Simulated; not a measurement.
# F6Cr2K2, PBE: a self-consistent calculation at fixed positions

Program: an electronic-structure code (development build), plane waves with its own PAW datasets. The cell is strained, with displaced atoms. It was generated, and needn't be a real material.

## Input

Lengths are in Å, energies in eV and positions fractional. Keys for the starting density, mixing and convergence are left out.

```yaml
crystal:
  lattice:
    - [-0.269001, 5.740371, -0.002782]
    - [2.794393, 2.922247, 4.55775]
    - [2.824436, 2.928279, -4.580943]
  atoms:
    - { symbol: F, position: [0.991189, 0.231594, 0.226921] }
    - { symbol: F, position: [0.02511, 0.76182, 0.775585] }
    - { symbol: F, position: [0.463479, 0.258081, 0.775818] }
    - { symbol: F, position: [0.489248, 0.779704, 0.248232] }
    - { symbol: F, position: [0.453039, 0.243456, 0.287784] }
    - { symbol: F, position: [0.560612, 0.708766, 0.701221] }
    - { symbol: Cr, position: [0.491078, 0.481733, 0.513583], spin: 3.0 }
    - { symbol: K, position: [0.007619, 0.241623, 0.745028] }
    - { symbol: K, position: [0.986731, 0.743914, 0.255694] }
    - { symbol: Cr, position: [0.531809, 0.983045, 0.985755], spin: 3.0 }
kpoints:
  mp_grid: { grid: [4, 4, 4], shift: [0.0, 0.0, 0.5] }
magnetization:
  spin_polarized: true
  magnetic_field: 51.17
scf:
  occupations: { method: fermi_dirac, width: 0.0234 }
hamiltonian:
  pseudopotentials: { kind: paw }
  xc: pbe
basis:
  ecutwfc: 420
```

## Result

- Free energy: -14689.0058 eV per cell, -1468.9006 eV per atom (its zero depends on the PAW datasets)
- Energy extrapolated to zero smearing: -14689.0040 eV per cell
- Valence electrons: 88
- k-points at the start of the run: 32
- Spin: collinear
- Total spin moment of the cell: about 8.0 μB

Electrons near each atom are the smooth valence density's integral over a sphere (radii in Å: F 0.96, Cr 1.40, K 1.40). The spheres may overlap, only waves up to 11 Å⁻¹ are summed, and the values aren't ionic charges. The spin moments are the program's own, from other spheres that don't overlap.

| Atom | Electrons | Spin moment, μB |
|---|---|---|
| F 1 | 6.69 | 0.02 |
| F 2 | 6.73 | 0.04 |
| F 3 | 6.68 | 0.03 |
| F 4 | 6.67 | 0.02 |
| F 5 | 6.73 | 0.03 |
| F 6 | 6.72 | 0.02 |
| Cr 7 | 13.32 | 3.07 |
| K 8 | 7.82 | 0.00 |
| K 9 | 7.81 | 0.00 |
| Cr 10 | 13.13 | 3.14 |

Long-wave Fourier components of the smooth valence density, as its integral over the cell times exp(-iG·r), in electrons:

| h k l | d, Å | Re | Im |
|---|---|---|---|
| 0 0 1 | 4.964 | -0.86 | 1.75 |
| 0 1 0 | 4.933 | 0.82 | -0.39 |
| 1 0 1 | 4.866 | 2.93 | 0.72 |
| 1 1 0 | 4.861 | -3.18 | 2.46 |
| 0 1 -1 | 4.569 | 21.8 | 4.18 |
| 1 0 0 | 4.170 | -20.7 | -0.20 |
| 1 1 1 | 4.055 | -21.0 | 2.65 |
| 1 1 -1 | 3.086 | -16.6 | -1.17 |
| 1 -1 1 | 3.074 | -17.9 | 6.72 |
| 1 0 2 | 3.041 | -17.2 | 2.07 |
| 1 2 0 | 3.025 | -17.7 | -1.94 |
| 0 1 1 | 2.943 | 18.5 | -1.60 |
| 2 1 1 | 2.872 | 18.4 | 1.14 |
| 0 1 -2 | 2.713 | -3.77 | -3.44 |

This state isn't known to be the ground state.
